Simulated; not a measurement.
# MnCd5, ωPBEh: a self-consistent calculation at fixed positions

Program: an electronic-structure code (development build), plane waves with its own PAW datasets. The cell is a known structure type with other elements put in, then strained and with its atoms displaced. It was generated, and needn't be a real material.

## Input

Lengths are in Å, energies in eV and positions fractional. Keys for the starting density, mixing and convergence are left out.

```yaml
crystal:
  lattice:
    - [5.893882, -0.042141, 0.006994]
    - [-2.983436, 5.153388, 0.021876]
    - [0.005448, 0.022822, 4.615786]
  atoms:
    - { symbol: Mn, position: [0.993868, 0.985209, 0.976856], spin: 4.5 }
    - { symbol: Cd, position: [0.330734, 0.657544, 0.01726] }
    - { symbol: Cd, position: [0.666813, 0.341152, 0.996736] }
    - { symbol: Cd, position: [0.476934, 0.967386, 0.495887] }
    - { symbol: Cd, position: [0.477537, 0.494243, 0.477311] }
    - { symbol: Cd, position: [0.997736, 0.501027, 0.533987] }
kpoints:
  mp_grid: { grid: [4, 4, 4], shift: [0, 0, 0] }
magnetization:
  spin_polarized: true
scf:
  occupations: { method: gaussian, width: 0.09 }
hamiltonian:
  pseudopotentials: { kind: paw }
  xc: wpbeh
basis:
  ecutwfc: 420
```

## Result

- Free energy: -45173.8050 eV per cell, -7528.9675 eV per atom (its zero depends on the PAW datasets)
- Energy extrapolated to zero smearing: -45173.7985 eV per cell
- Valence electrons: 115
- k-points at the start of the run: 36
- Spin: collinear
- Total spin moment of the cell: about 4.7 μB

Electrons near each atom are the smooth valence density's integral over a sphere (radii in Å: Mn 1.40, Cd 1.40). The spheres may overlap, only waves up to 11 Å⁻¹ are summed, and the values aren't ionic charges. The spin moments are the program's own, from other spheres that don't overlap.

| Atom | Electrons | Spin moment, μB |
|---|---|---|
| Mn 1 | 13.50 | 4.86 |
| Cd 2 | 18.86 | -0.01 |
| Cd 3 | 18.79 | -0.01 |
| Cd 4 | 18.81 | -0.01 |
| Cd 5 | 18.84 | -0.01 |
| Cd 6 | 18.84 | -0.01 |

Long-wave Fourier components of the smooth valence density, as its integral over the cell times exp(-iG·r), in electrons:

| h k l | d, Å | Re | Im |
|---|---|---|---|
| 1 -1 0 | 5.143 | -20.3 | 1.71 |
| 0 1 0 | 5.132 | -23.5 | 4.10 |
| 1 0 0 | 5.080 | -20.9 | -4.27 |
| 0 0 1 | 4.616 | -3.89 | 1.07 |
| 0 1 1 | 3.449 | 10.8 | -0.77 |
| 1 -1 -1 | 3.440 | 9.82 | -0.21 |
| 1 -1 1 | 3.430 | 13.9 | -5.43 |
| 1 0 1 | 3.428 | 8.88 | 12.1 |
| 0 1 -1 | 3.415 | 7.91 | -2.57 |
| 1 0 -1 | 3.404 | 13.0 | -3.43 |
| 1 -2 0 | 2.977 | 23.8 | 1.44 |
| 2 -1 0 | 2.947 | 23.7 | -2.45 |
| 1 1 0 | 2.941 | 23.8 | -0.69 |
| 2 -2 0 | 2.571 | 30.9 | 0.45 |

This state isn't known to be the ground state.
